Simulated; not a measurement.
# CaCr12, PBE: a self-consistent calculation at fixed positions

Program: an electronic-structure code (development build), plane waves with its own PAW datasets. The cell is disordered. It was generated, and needn't be a real material.

## Input

Lengths are in Å, energies in eV and positions fractional. Keys for the starting density, mixing and convergence are left out.

```yaml
crystal:
  lattice:
    - [6.004969, -0.305631, -0.33388]
    - [-1.545581, 6.08799, 0.174488]
    - [-0.14168, 0.170008, 5.374442]
  atoms:
    - { symbol: Ca, position: [0.890348, 0.47942, 0.798094] }
    - { symbol: Cr, position: [0.011265, 0.329792, 0.392484] }
    - { symbol: Cr, position: [0.497565, 0.806141, 0.841475] }
    - { symbol: Cr, position: [0.292089, 0.986977, 0.09685] }
    - { symbol: Cr, position: [0.020035, 0.050962, 0.729902] }
    - { symbol: Cr, position: [0.871354, 0.803387, 0.082732] }
    - { symbol: Cr, position: [0.688153, 0.862453, 0.450626] }
    - { symbol: Cr, position: [0.111395, 0.785041, 0.469608] }
    - { symbol: Cr, position: [0.660375, 0.445982, 0.270604] }
    - { symbol: Cr, position: [0.34255, 0.618874, 0.230835] }
    - { symbol: Cr, position: [0.716972, 0.121573, 0.087106] }
    - { symbol: Cr, position: [0.37734, 0.161654, 0.504279] }
    - { symbol: Cr, position: [0.310298, 0.408053, 0.807131] }
kpoints:
  mp_grid: { grid: [3, 3, 4], shift: [0.5, 0.5, 0.5] }
magnetization:
  spin_polarized: false
scf:
  occupations: { method: fermi_dirac }
  lower_state_search: "off"
hamiltonian:
  pseudopotentials: { kind: paw }
  xc: pbe
basis:
  ecutwfc: 420
```

## Result

- Free energy: -42337.3561 eV per cell, -3256.7197 eV per atom (its zero depends on the PAW datasets)
- Energy extrapolated to zero smearing: -42337.0109 eV per cell
- Valence electrons: 178
- k-points at the start of the run: 18
- Spin: not polarised

Electrons near each atom are the smooth valence density's integral over a sphere (radii in Å: Ca 1.40, Cr 1.40). The spheres may overlap, only waves up to 11 Å⁻¹ are summed, and the values aren't ionic charges.

| Atom | Electrons |
|---|---|
| Ca 1 | 8.88 |
| Cr 2 | 13.55 |
| Cr 3 | 13.62 |
| Cr 4 | 13.67 |
| Cr 5 | 13.78 |
| Cr 6 | 13.79 |
| Cr 7 | 13.56 |
| Cr 8 | 13.65 |
| Cr 9 | 13.59 |
| Cr 10 | 13.64 |
| Cr 11 | 13.70 |
| Cr 12 | 13.51 |
| Cr 13 | 13.37 |

Long-wave Fourier components of the smooth valence density, as its integral over the cell times exp(-iG·r), in electrons:

| h k l | d, Å | Re | Im |
|---|---|---|---|
| 0 1 0 | 5.997 | 13.5 | 8.52 |
| 1 0 0 | 5.739 | -0.66 | -4.76 |
| 0 0 1 | 5.356 | -2.62 | -15.5 |
| 1 -1 0 | 4.927 | 5.70 | 6.06 |
| 0 1 1 | 4.081 | 9.64 | 12.0 |
| 1 0 -1 | 4.054 | -22.0 | 2.03 |
| 0 1 -1 | 3.913 | -1.64 | 1.47 |
| 1 -1 -1 | 3.806 | 6.77 | -8.48 |
| 1 0 1 | 3.791 | 2.03 | 14.5 |
| 1 1 0 | 3.648 | -0.73 | -1.68 |
| 1 -1 1 | 3.470 | -12.8 | 17.9 |
| 1 -2 0 | 3.048 | 8.98 | -9.22 |
| 1 1 -1 | 3.039 | 5.62 | 12.1 |
| 0 2 0 | 2.998 | 0.87 | 17.9 |

This state isn't known to be the ground state.
